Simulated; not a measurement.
# ZrBO4Si, HSE06: a self-consistent calculation at fixed positions

Program: an electronic-structure code (development build), plane waves with its own PAW datasets. The cell is a known structure type with other elements put in, at an estimated volume. It was generated, and needn't be a real material.

## Input

Lengths are in Å, energies in eV and positions fractional. Keys for the starting density, mixing and convergence are left out.

```yaml
crystal:
  lattice:
    - [0.0, 4.513191, 0.0]
    - [4.513191, 0.0, 0.0]
    - [2.256595, 2.256595, -3.492899]
  atoms:
    - { symbol: Zr, position: [0.5, 0.5, 0.0] }
    - { symbol: B, position: [0.75, 0.25, 0.5] }
    - { symbol: O, position: [0.283, 0.3984, 0.743] }
    - { symbol: O, position: [0.6016, 0.026, 0.257] }
    - { symbol: O, position: [0.974, 0.8586, 0.743] }
    - { symbol: O, position: [0.1414, 0.717, 0.257] }
    - { symbol: Si, position: [0.0, 0.0, 0.0] }
kpoints:
  mp_grid: { grid: [3, 3, 3], shift: [0, 0, 0] }
magnetization:
  spin_polarized: false
scf:
  occupations: { method: fermi_dirac }
hamiltonian:
  pseudopotentials: { kind: paw }
  xc: hse06
basis:
  ecutwfc: 420
```

## Result

The hybrid ran on the mesh above. Its free energy and density were then corrected to a 5×5×5 mesh, by adding the change that a PBE run showed between the two meshes.

- Free energy: -7245.7431 eV per cell, -1035.1062 eV per atom (its zero depends on the PAW datasets)
- Valence electrons: 43
- k-points at the start of the run: 6
- Spin: not polarised

Electrons near each atom are the smooth valence density's integral over a sphere (radii in Å: Zr 1.40, B 1.15, O 0.95, Si 1.40). The spheres may overlap, only waves up to 11 Å⁻¹ are summed, and the values aren't ionic charges.

| Atom | Electrons |
|---|---|
| Zr 1 | 10.14 |
| B 2 | 2.28 |
| O 3 | 5.84 |
| O 4 | 5.84 |
| O 5 | 5.84 |
| O 6 | 5.84 |
| Si 7 | 6.74 |

Long-wave Fourier components of the smooth valence density, as its integral over the cell times exp(-iG·r), in electrons:

| h k l | d, Å | Re | Im |
|---|---|---|---|
| 0 1 0 | 3.791 | -2.58 | 3.33 |
| 0 1 1 | 3.791 | -2.58 | -3.33 |
| 1 0 0 | 3.791 | -2.58 | -3.33 |
| 1 0 1 | 3.791 | -2.58 | 3.33 |
| 0 0 1 | 3.493 | 5.86 | 0.00 |
| 1 1 1 | 3.191 | 4.40 | 0.00 |
| 1 -1 0 | 3.191 | 4.40 | 0.00 |
| 1 1 0 | 2.356 | 5.39 | 12.3 |
| 1 1 2 | 2.356 | 5.39 | -12.3 |
| 1 -1 1 | 2.356 | 5.39 | 12.3 |
| 1 -1 -1 | 2.356 | 5.39 | -12.3 |
| 0 2 1 | 2.257 | -4.61 | 0.00 |
| 2 0 1 | 2.257 | -4.61 | 0.00 |
| 0 1 2 | 2.069 | -5.42 | -3.29 |

This state isn't known to be the ground state.
